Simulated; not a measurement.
# K4P4Na2In2, PBE: a self-consistent calculation at fixed positions

Program: an electronic-structure code (development build), plane waves with its own PAW datasets. The cell is a slab in vacuum. It was generated, and needn't be a real material.

## Input

Lengths are in Å, energies in eV and positions fractional. Keys for the starting density, mixing and convergence are left out.

```yaml
crystal:
  lattice:
    - [6.394268, 0.0, 0.0]
    - [3.418574, 8.134641, 0.0]
    - [0.0, 0.0, 22.08505093]
  atoms:
    - { symbol: K, position: [0.531773, 0.527496, 0.45223309] }
    - { symbol: K, position: [0.724991, 0.142453, 0.56434116] }
    - { symbol: K, position: [0.096691, 0.329365, 0.41538844] }
    - { symbol: K, position: [0.071581, 0.361227, 0.59338337] }
    - { symbol: P, position: [0.655293, 0.15558, 0.38487573] }
    - { symbol: P, position: [0.570784, 0.449099, 0.61512428] }
    - { symbol: P, position: [0.834274, 0.676932, 0.47920131] }
    - { symbol: P, position: [0.349701, 0.976105, 0.53276238] }
    - { symbol: Na, position: [0.146985, 0.750939, 0.57393069] }
    - { symbol: Na, position: [0.054694, 0.89723, 0.44005265] }
    - { symbol: In, position: [0.537847, 0.931339, 0.44019546] }
    - { symbol: In, position: [0.665314, 0.769307, 0.58322005] }
kpoints:
  mp_grid: { grid: [3, 3, 1], shift: [0.5, 0.0, 0.0] }
magnetization:
  spin_polarized: false
scf:
  occupations: { method: cold, width: 0.0723 }
  lower_state_search: "off"
hamiltonian:
  pseudopotentials: { kind: paw }
  xc: pbe
efield:
  axis: 3
  dipole_correction: true
basis:
  ecutwfc: 420
```

## Result

- Free energy: -23341.3849 eV per cell, -1945.1154 eV per atom (its zero depends on the PAW datasets)
- Energy extrapolated to zero smearing: -23341.3878 eV per cell
- Valence electrons: 100
- k-points at the start of the run: 5
- Spin: not polarised

Electrons near each atom are the smooth valence density's integral over a sphere (radii in Å: K 1.40, P 1.39, Na 1.40, In 1.40). The spheres may overlap, only waves up to 11 Å⁻¹ are summed, and the values aren't ionic charges.

| Atom | Electrons |
|---|---|
| K 1 | 7.88 |
| K 2 | 7.90 |
| K 3 | 7.83 |
| K 4 | 7.85 |
| P 5 | 4.13 |
| P 6 | 4.13 |
| P 7 | 4.52 |
| P 8 | 4.63 |
| Na 9 | 8.28 |
| Na 10 | 8.29 |
| In 11 | 11.66 |
| In 12 | 11.54 |

Long-wave Fourier components of the smooth valence density, as its integral over the cell times exp(-iG·r), in electrons:

| h k l | d, Å | Re | Im |
|---|---|---|---|
| 0 0 1 | 22.085 | -88.0 | 4.07 |
| 0 0 2 | 11.043 | 57.0 | -5.74 |
| 0 1 0 | 8.135 | 7.76 | 11.6 |
| 0 1 1 | 7.633 | -12.5 | -17.9 |
| 0 1 -1 | 7.633 | -3.50 | -6.26 |
| 0 0 3 | 7.362 | -18.8 | 3.80 |
| 0 1 2 | 6.549 | 14.8 | 21.0 |
| 0 1 -2 | 6.549 | 1.55 | 4.35 |
| 1 1 0 | 6.005 | -8.59 | -2.78 |
| 1 0 0 | 5.895 | -5.92 | 9.78 |
| 1 1 1 | 5.795 | 8.49 | 3.17 |
| 1 1 -1 | 5.795 | 6.67 | 2.44 |
| 1 0 1 | 5.696 | 2.78 | -7.07 |
| 1 0 -1 | 5.696 | 7.72 | -9.28 |

This state isn't known to be the ground state.
